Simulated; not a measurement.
# V2O6Mg, PBE +U: a self-consistent calculation at fixed positions

Program: an electronic-structure code (development build), plane waves with its own PAW datasets. The cell matches entry 1522587 of the Crystallography Open Database, at 1.007 times its volume per atom.

## Input

Lengths are in Å, energies in eV and positions fractional. Keys for the starting density, mixing and convergence are left out.

```yaml
crystal:
  lattice:
    - [4.65031097, 1.75508018, 0.0]
    - [4.65031097, -1.75508018, 0.0]
    - [2.50221712, 0.0, -6.26551598]
  atoms:
    - { symbol: V, position: [0.80514, 0.80514, 0.6564] }
    - { symbol: V, position: [0.19486, 0.19486, 0.3436] }
    - { symbol: O, position: [0.9607, 0.9607, 0.7236] }
    - { symbol: O, position: [0.0393, 0.0393, 0.2764] }
    - { symbol: Mg, position: [0.0, 0.0, 0.0] }
    - { symbol: O, position: [0.693, 0.693, 0.4348] }
    - { symbol: O, position: [0.307, 0.307, 0.5652] }
    - { symbol: O, position: [0.6517, 0.6517, 0.8867] }
    - { symbol: O, position: [0.3483, 0.3483, 0.1133] }
kpoints:
  mp_grid: { grid: [6, 6, 3], shift: [0.0, 0.0, 0.5] }
magnetization:
  spin_polarized: true
scf:
  occupations: { method: methfessel_paxton, width: 0.1475 }
hamiltonian:
  pseudopotentials: { kind: paw }
  xc: pbe
  hubbard:
    projectors: all-electron-ortho-atomic
    sites: [{ species: V, l: d, u_eff: 4.33 }]
basis:
  ecutwfc: 420
```

## Result

- Free energy: -11151.0260 eV per cell, -1239.0029 eV per atom (its zero depends on the PAW datasets)
- Energy extrapolated to zero smearing: -11151.0260 eV per cell
- Valence electrons: 72
- k-points at the start of the run: 34
- Spin: collinear, with every site's spin moment under 0.01 μB

Electrons near each atom are the smooth valence density's integral over a sphere (radii in Å: V 1.40, O 0.95, Mg 1.40). The spheres may overlap, only waves up to 11 Å⁻¹ are summed, and the values aren't ionic charges.

| Atom | Electrons |
|---|---|
| V 1 | 14.32 |
| V 2 | 14.32 |
| O 3 | 5.74 |
| O 4 | 5.74 |
| Mg 5 | 9.31 |
| O 6 | 5.79 |
| O 7 | 5.79 |
| O 8 | 5.74 |
| O 9 | 5.74 |

Long-wave Fourier components of the smooth valence density, as its integral over the cell times exp(-iG·r), in electrons:

| h k l | d, Å | Re | Im |
|---|---|---|---|
| 0 0 1 | 6.266 | -7.31 | 0.00 |
| 1 1 1 | 4.399 | 7.89 | 0.00 |
| 1 1 0 | 4.319 | -9.29 | 0.00 |
| 0 1 0 | 3.252 | 13.4 | 0.00 |
| 1 0 0 | 3.252 | 13.4 | 0.00 |
| 1 1 2 | 3.151 | 23.6 | 0.00 |
| 0 0 2 | 3.133 | -0.42 | 0.00 |
| 0 1 1 | 3.067 | -15.0 | 0.00 |
| 1 0 1 | 3.067 | -15.0 | 0.00 |
| 1 1 -1 | 3.064 | 26.6 | 0.00 |
| 0 1 -1 | 2.734 | 17.0 | 0.00 |
| 1 0 -1 | 2.734 | 17.0 | 0.00 |
| 0 1 2 | 2.432 | -3.68 | 0.00 |
| 1 0 2 | 2.432 | -3.68 | 0.00 |

This state isn't known to be the ground state.
